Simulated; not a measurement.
# B2N2, PBE with spin-orbit coupling: a self-consistent calculation at fixed positions

Program: an electronic-structure code (development build), plane waves with its own PAW datasets. The cell matches entry 1010602 of the Crystallography Open Database, at 1.006 times its volume per atom.

## Input

Lengths are in Å, energies in eV and positions fractional. Keys for the starting density, mixing and convergence are left out.

```yaml
crystal:
  lattice:
    - [2.51486304, 0.0, 0.0]
    - [-1.25743152, 2.1779315, 0.0]
    - [0.0, 0.0, 6.70296164]
  atoms:
    - { symbol: B, position: [0.0, 0.0, 0.5] }
    - { symbol: B, position: [0.3333, 0.6667, 0.0] }
    - { symbol: "N", position: [0.0, 0.0, 0.0] }
    - { symbol: "N", position: [0.6667, 0.3333, 0.5] }
kpoints:
  mp_grid: { grid: [8, 8, 3], shift: [0.0, 0.0, 0.5] }
magnetization:
  noncollinear: true
  spin_orbit: true
scf:
  occupations: { method: fermi_dirac }
hamiltonian:
  pseudopotentials: { kind: paw_fr }
  xc: pbe
basis:
  ecutwfc: 420
```

## Result

- Free energy: -1084.8181 eV per cell, -271.2045 eV per atom (its zero depends on the PAW datasets)
- Energy extrapolated to zero smearing: -1084.8181 eV per cell
- Valence electrons: 16
- k-points at the start of the run: 42
- Spin: spinor wavefunctions, with every site's spin moment under 0.01 μB

Electrons near each atom are the smooth valence density's integral over a sphere (radii in Å: B 1.15, N 1.02). The spheres may overlap, only waves up to 11 Å⁻¹ are summed, and the values aren't ionic charges.

| Atom | Electrons |
|---|---|
| B 1 | 4.44 |
| B 2 | 4.45 |
| N 3 | 5.51 |
| N 4 | 5.51 |

Long-wave Fourier components of the smooth valence density, as its integral over the cell times exp(-iG·r), in electrons:

| h k l | d, Å | Re | Im |
|---|---|---|---|
| 0 0 2 | 3.352 | 10.4 | 0.00 |
| 1 -1 0 | 2.178 | 1.57 | -1.62 |
| 0 1 0 | 2.178 | 1.57 | -1.62 |
| 1 0 0 | 2.178 | 1.57 | 1.62 |
| 1 -1 1 | 2.071 | 2.62 | 2.49 |
| 1 -1 -1 | 2.071 | 2.62 | 2.49 |
| 0 1 1 | 2.071 | 2.62 | 2.49 |
| 0 1 -1 | 2.071 | 2.62 | 2.49 |
| 1 0 1 | 2.071 | 2.62 | -2.49 |
| 1 0 -1 | 2.071 | 2.62 | -2.49 |
| 1 -1 2 | 1.826 | 1.12 | -1.22 |
| 1 -1 -2 | 1.826 | 1.12 | -1.22 |
| 0 1 2 | 1.826 | 1.12 | -1.23 |
| 0 1 -2 | 1.826 | 1.12 | -1.23 |

This state isn't known to be the ground state.
